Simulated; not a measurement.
# B2O6Ba2Na2, PBE: a self-consistent calculation at fixed positions

Program: an electronic-structure code (development build), plane waves with its own PAW datasets. The cell is disordered. It was generated, and needn't be a real material.

## Input

Lengths are in Å, energies in eV and positions fractional. Keys for the starting density, mixing and convergence are left out.

```yaml
crystal:
  lattice:
    - [6.257044, 1.344249, 0.488065]
    - [0.459993, 6.224541, -0.047321]
    - [-0.33252, -0.427162, 4.804854]
  atoms:
    - { symbol: B, position: [0.343506, 0.896169, 0.046247] }
    - { symbol: B, position: [0.354489, 0.617629, 0.421401] }
    - { symbol: O, position: [0.163889, 0.589243, 0.059369] }
    - { symbol: O, position: [0.087814, 0.307032, 0.88946] }
    - { symbol: Ba, position: [0.626998, 0.486633, 0.853552] }
    - { symbol: Ba, position: [0.716598, 0.998071, 0.157129] }
    - { symbol: O, position: [0.077534, 0.022842, 0.90292] }
    - { symbol: O, position: [0.23483, 0.73554, 0.802877] }
    - { symbol: O, position: [0.346937, 0.339716, 0.257453] }
    - { symbol: O, position: [0.448157, 0.905929, 0.68831] }
    - { symbol: Na, position: [0.141458, 0.102968, 0.452826] }
    - { symbol: Na, position: [0.980879, 0.641439, 0.54092] }
kpoints:
  mp_grid: { grid: [3, 3, 4], shift: [0.0, 0.0, 0.5] }
magnetization:
  spin_polarized: false
scf:
  occupations: { method: fermi_dirac }
  lower_state_search: "off"
hamiltonian:
  pseudopotentials: { kind: paw }
  xc: pbe
basis:
  ecutwfc: 420
```

## Result

- Free energy: -18573.3411 eV per cell, -1547.7784 eV per atom (its zero depends on the PAW datasets)
- Energy extrapolated to zero smearing: -18573.2877 eV per cell
- Valence electrons: 80
- k-points at the start of the run: 18
- Spin: not polarised

Electrons near each atom are the smooth valence density's integral over a sphere (radii in Å: B 1.15, O 0.95, Ba 1.40, Na 1.40). The spheres may overlap, only waves up to 11 Å⁻¹ are summed, and the values aren't ionic charges.

| Atom | Electrons |
|---|---|
| B 1 | 2.63 |
| B 2 | 2.28 |
| O 3 | 5.38 |
| O 4 | 5.38 |
| Ba 5 | 7.46 |
| Ba 6 | 7.43 |
| O 7 | 5.51 |
| O 8 | 5.57 |
| O 9 | 5.46 |
| O 10 | 5.49 |
| Na 11 | 8.46 |
| Na 12 | 8.38 |

Long-wave Fourier components of the smooth valence density, as its integral over the cell times exp(-iG·r), in electrons:

| h k l | d, Å | Re | Im |
|---|---|---|---|
| 1 0 0 | 6.160 | 8.02 | -19.4 |
| 0 1 0 | 5.960 | 1.51 | 4.65 |
| 1 1 0 | 5.050 | 0.19 | -1.79 |
| 0 0 1 | 4.810 | 5.51 | 7.02 |
| 0 1 -1 | 3.945 | 6.75 | -1.01 |
| 1 0 1 | 3.827 | -0.67 | 3.44 |
| 1 -1 0 | 3.786 | 0.11 | 0.94 |
| 1 0 -1 | 3.756 | -4.04 | -2.12 |
| 1 1 -1 | 3.613 | -6.97 | -2.33 |
| 0 1 1 | 3.569 | -10.2 | -3.37 |
| 1 1 1 | 3.366 | 22.0 | 6.75 |
| 2 1 0 | 3.116 | -7.11 | -1.63 |
| 1 -1 1 | 3.092 | 1.44 | 1.19 |
| 2 0 0 | 3.080 | 1.72 | -13.0 |

This state isn't known to be the ground state.
